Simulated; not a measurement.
# HSb, a composed functional: a self-consistent calculation at fixed positions

Program: an electronic-structure code (development build), plane waves with its own PAW datasets. The cell is a known structure type with other elements put in, at an estimated volume. It was generated, and needn't be a real material.

## Input

Lengths are in Å, energies in eV and positions fractional. Keys for the starting density, mixing and convergence are left out.

```yaml
crystal:
  lattice:
    - [0.0, 2.626453, 2.626453]
    - [2.626453, 0.0, 2.626453]
    - [2.626453, 2.626453, 0.0]
  atoms:
    - { symbol: H, position: [0.5, 0.5, 0.5] }
    - { symbol: Sb, position: [0.0, 0.0, 0.0] }
kpoints:
  mp_grid: { grid: [4, 4, 4], shift: [0, 0, 0] }
magnetization:
  spin_polarized: false
scf:
  occupations: { method: gaussian, width: 0.06 }
hamiltonian:
  pseudopotentials: { kind: paw }
  xc:
    exchange: hjs_pbesol
    correlation: pbesol
    exx: { coeff: 0.241, omega: 0.195 }
basis:
  ecutwfc: 420
```

## Result

The hybrid ran on the mesh above. Its free energy and density were then corrected to a 6×6×6 mesh, by adding the change that a PBEsol run showed between the two meshes.

- Free energy: -6445.9090 eV per cell, -3222.9545 eV per atom (its zero depends on the PAW datasets)
- Valence electrons: 16
- k-points at the start of the run: 8
- Spin: not polarised

Electrons near each atom are the smooth valence density's integral over a sphere (radii in Å: H 0.66, Sb 1.40). The spheres may overlap, only waves up to 11 Å⁻¹ are summed, and the values aren't ionic charges.

| Atom | Electrons |
|---|---|
| H 1 | 0.49 |
| Sb 2 | 12.77 |

Long-wave Fourier components of the smooth valence density, as its integral over the cell times exp(-iG·r), in electrons:

| h k l | d, Å | Re | Im |
|---|---|---|---|
| 1 1 1 | 3.033 | 8.21 | 0.00 |
| 0 0 1 | 3.033 | 8.21 | 0.00 |
| 0 1 0 | 3.033 | 8.21 | 0.00 |
| 1 0 0 | 3.033 | 8.21 | 0.00 |
| 0 1 1 | 2.627 | 8.35 | 0.00 |
| 1 0 1 | 2.627 | 8.35 | 0.00 |
| 1 1 0 | 2.627 | 8.35 | 0.00 |
| 1 1 2 | 1.857 | 5.67 | 0.00 |
| 1 -1 0 | 1.857 | 5.67 | 0.00 |
| 0 1 -1 | 1.857 | 5.67 | 0.00 |
| 1 0 -1 | 1.857 | 5.67 | 0.00 |
| 1 2 1 | 1.857 | 5.67 | 0.00 |
| 2 1 1 | 1.857 | 5.67 | 0.00 |
| 1 -1 1 | 1.584 | 4.12 | 0.00 |

This state isn't known to be the ground state.
